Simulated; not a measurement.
# Ir3BTm, PBE: a self-consistent calculation at fixed positions

Program: an electronic-structure code (development build), plane waves with its own PAW datasets. The cell is a known structure type with other elements put in, at an estimated volume. It was generated, and needn't be a real material.

## Input

Lengths are in Å, energies in eV and positions fractional. Keys for the starting density, mixing and convergence are left out.

```yaml
crystal:
  lattice:
    - [3.82040702, 0.0, 0.0]
    - [0.0, 3.82040702, 0.0]
    - [0.0, 0.0, 4.83417037]
  atoms:
    - { symbol: Ir, position: [0.5, 0.5, 0.1059] }
    - { symbol: B, position: [0.5, 0.5, 0.662] }
    - { symbol: Ir, position: [0.0, 0.5, 0.5] }
    - { symbol: Ir, position: [0.5, 0.0, 0.5] }
    - { symbol: Tm, position: [0.0, 0.0, 0.0] }
kpoints:
  mp_grid: { grid: [5, 5, 4], shift: [0.0, 0.0, 0.5] }
magnetization:
  spin_polarized: true
scf:
  occupations: { method: fermi_dirac }
hamiltonian:
  pseudopotentials: { kind: paw }
  xc: pbe
basis:
  ecutwfc: 420
```

## Result

- Free energy: -48875.0462 eV per cell, -9775.0092 eV per atom (its zero depends on the PAW datasets)
- Energy extrapolated to zero smearing: -48874.9177 eV per cell
- Valence electrons: 77
- k-points at the start of the run: 50 (the crystal's symmetry wasn't imposed)
- Spin: collinear
- Total spin moment of the cell: about 1.7 μB

Electrons near each atom are the smooth valence density's integral over a sphere (radii in Å: Ir 1.40, B 1.15, Tm 1.40). The spheres may overlap, only waves up to 11 Å⁻¹ are summed, and the values aren't ionic charges. The spin moments are the program's own, from other spheres that don't overlap.

| Atom | Electrons | Spin moment, μB |
|---|---|---|
| Ir 1 | 16.30 | 0.04 |
| B 2 | 3.65 | 0.00 |
| Ir 3 | 16.42 | 0.03 |
| Ir 4 | 16.42 | 0.02 |
| Tm 5 | 21.13 | 1.59 |

Long-wave Fourier components of the smooth valence density, as its integral over the cell times exp(-iG·r), in electrons:

| h k l | d, Å | Re | Im |
|---|---|---|---|
| 0 0 1 | 4.834 | 1.66 | -6.54 |
| 0 1 0 | 3.820 | 3.87 | 0.00 |
| 1 0 0 | 3.820 | 3.86 | 0.00 |
| 0 1 1 | 2.997 | 8.55 | 4.92 |
| 0 1 -1 | 2.997 | 8.55 | -4.92 |
| 1 0 1 | 2.997 | 8.55 | 4.92 |
| 1 0 -1 | 2.997 | 8.55 | -4.92 |
| 1 1 0 | 2.701 | 7.00 | 0.00 |
| 1 -1 0 | 2.701 | 7.00 | 0.00 |
| 0 0 2 | 2.417 | 30.4 | -8.43 |
| 1 1 1 | 2.358 | 33.5 | -3.84 |
| 1 1 -1 | 2.358 | 33.5 | 3.84 |
| 1 -1 1 | 2.358 | 33.5 | -3.84 |
| 1 -1 -1 | 2.358 | 33.5 | 3.84 |

This state isn't known to be the ground state. An open f shell has many self-consistent states, and a run often ends in a higher one.
